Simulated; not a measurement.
# Ag3Sn, r2SCAN: a self-consistent calculation at fixed positions

Program: an electronic-structure code (development build), plane waves with its own PAW datasets. The cell is a known structure type with other elements put in, at an estimated volume. It was generated, and needn't be a real material.

## Input

Lengths are in Å, energies in eV and positions fractional. Keys for the starting density, mixing and convergence are left out.

```yaml
crystal:
  lattice:
    - [4.304753, 0.0, 0.0]
    - [0.0, 4.304753, 0.0]
    - [0.0, 0.0, 4.304753]
  atoms:
    - { symbol: Ag, position: [0.5, 0.5, 0.0] }
    - { symbol: Ag, position: [0.0, 0.5, 0.5] }
    - { symbol: Ag, position: [0.5, 0.0, 0.5] }
    - { symbol: Sn, position: [0.0, 0.0, 0.0] }
kpoints:
  mp_grid: { grid: [4, 4, 4], shift: [0.0, 0.0, 0.0] }
magnetization:
  spin_polarized: false
scf:
  occupations: { method: fermi_dirac }
  lower_state_search: "off"
hamiltonian:
  pseudopotentials: { kind: paw }
  xc: r2scan
basis:
  ecutwfc: 500
```

## Result

- Free energy: -28850.2746 eV per cell, -7212.5686 eV per atom (its zero depends on the PAW datasets)
- Energy extrapolated to zero smearing: -28850.2468 eV per cell
- Valence electrons: 71
- k-points at the start of the run: 10
- Spin: not polarised

Electrons near each atom are the smooth valence density's integral over a sphere (radii in Å: Ag 1.40, Sn 1.40). The spheres may overlap, only waves up to 11 Å⁻¹ are summed, and the values aren't ionic charges.

| Atom | Electrons |
|---|---|
| Ag 1 | 18.02 |
| Ag 2 | 18.02 |
| Ag 3 | 18.02 |
| Sn 4 | 12.21 |

Long-wave Fourier components of the smooth valence density, as the integral over the cell of the density times exp(-iG·r), in electrons:

| h k l | d, Å | Re | Im |
|---|---|---|---|
| 0 0 1 | 4.305 | -4.95 | 0.00 |
| 0 1 0 | 4.305 | -4.95 | 0.00 |
| 1 0 0 | 4.305 | -4.95 | 0.00 |
| 0 1 1 | 3.044 | -4.54 | 0.00 |
| 0 1 -1 | 3.044 | -4.54 | 0.00 |
| 1 0 1 | 3.044 | -4.54 | 0.00 |
| 1 0 -1 | 3.044 | -4.54 | 0.00 |
| 1 1 0 | 3.044 | -4.54 | 0.00 |
| 1 -1 0 | 3.044 | -4.54 | 0.00 |
| 1 1 1 | 2.485 | 39.1 | 0.00 |
| 1 1 -1 | 2.485 | 39.1 | 0.00 |
| 1 -1 1 | 2.485 | 39.1 | 0.00 |
| 1 -1 -1 | 2.485 | 39.1 | 0.00 |
| 0 0 2 | 2.152 | 33.4 | 0.00 |

This state isn't known to be the ground state.
